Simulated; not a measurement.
# As11Ag3, r2SCAN: a self-consistent calculation at fixed positions

Program: an electronic-structure code (development build), plane waves with its own PAW datasets. The cell is a known structure type with other elements put in, then strained and with its atoms displaced. It was generated, and needn't be a real material.

## Input

Lengths are in Å, energies in eV and positions fractional. Keys for the starting density, mixing and convergence are left out.

```yaml
crystal:
  lattice:
    - [6.778308, 3.872836, 0.093368]
    - [6.767291, -3.853882, 0.074666]
    - [3.248641, -0.009687, -5.943937]
  atoms:
    - { symbol: As, position: [0.740645, 0.233443, 0.530395] }
    - { symbol: As, position: [0.238608, 0.737871, 0.521542] }
    - { symbol: As, position: [0.401751, 0.942482, 0.273189] }
    - { symbol: As, position: [0.94399, 0.393576, 0.259519] }
    - { symbol: Ag, position: [0.72233, 0.703207, 0.016551] }
    - { symbol: As, position: [0.181974, 0.194258, 0.031173] }
    - { symbol: As, position: [0.653579, 0.185417, 0.270483] }
    - { symbol: As, position: [0.180297, 0.649195, 0.274597] }
    - { symbol: Ag, position: [0.40592, 0.420838, 0.795493] }
    - { symbol: Ag, position: [0.003619, 0.993227, 0.002953] }
    - { symbol: As, position: [0.392445, 0.078153, 0.497697] }
    - { symbol: As, position: [0.076815, 0.391848, 0.507041] }
    - { symbol: As, position: [0.512229, 0.507464, 0.038853] }
    - { symbol: As, position: [0.923473, 0.920859, 0.721337] }
kpoints:
  mp_grid: { grid: [3, 3, 3], shift: [0.5, 0.0, 0.0] }
magnetization:
  spin_polarized: false
scf:
  occupations: { method: methfessel_paxton, width: 0.2296 }
  lower_state_search: "off"
hamiltonian:
  pseudopotentials: { kind: paw }
  xc: r2scan
basis:
  ecutwfc: 500
```

## Result

- Free energy: -76319.4651 eV per cell, -5451.3904 eV per atom (its zero depends on the PAW datasets)
- Energy extrapolated to zero smearing: -76319.4652 eV per cell
- Valence electrons: 222
- k-points at the start of the run: 14
- Spin: not polarised

Electrons near each atom are the smooth valence density's integral over a sphere (radii in Å: As 1.40, Ag 1.40). The spheres may overlap, only waves up to 11 Å⁻¹ are summed, and the values aren't ionic charges.

| Atom | Electrons |
|---|---|
| As 1 | 14.52 |
| As 2 | 14.54 |
| As 3 | 14.59 |
| As 4 | 14.59 |
| Ag 5 | 18.12 |
| As 6 | 14.32 |
| As 7 | 14.42 |
| As 8 | 14.43 |
| Ag 9 | 18.19 |
| Ag 10 | 18.12 |
| As 11 | 14.45 |
| As 12 | 14.31 |
| As 13 | 14.27 |
| As 14 | 14.43 |

Long-wave Fourier components of the smooth valence density, as its integral over the cell times exp(-iG·r), in electrons:

| h k l | d, Å | Re | Im |
|---|---|---|---|
| 1 0 0 | 6.505 | 5.34 | -17.0 |
| 0 1 0 | 6.477 | 1.25 | -16.6 |
| 0 0 1 | 5.984 | 3.05 | -26.5 |
| 1 1 0 | 5.983 | 20.1 | 7.44 |
| 1 1 1 | 5.804 | -22.1 | 3.87 |
| 0 1 1 | 5.098 | -7.88 | 15.2 |
| 1 0 1 | 5.085 | -2.07 | 17.7 |
| 1 0 -1 | 3.939 | 1.68 | 14.3 |
| 0 1 -1 | 3.921 | -1.63 | 14.0 |
| 1 -1 0 | 3.863 | 1.85 | 0.17 |
| 2 1 1 | 3.830 | 6.61 | -16.0 |
| 1 2 1 | 3.825 | 7.72 | -10.8 |
| 2 1 0 | 3.551 | -1.86 | 2.45 |
| 1 2 0 | 3.538 | -2.82 | 3.30 |

This state isn't known to be the ground state.
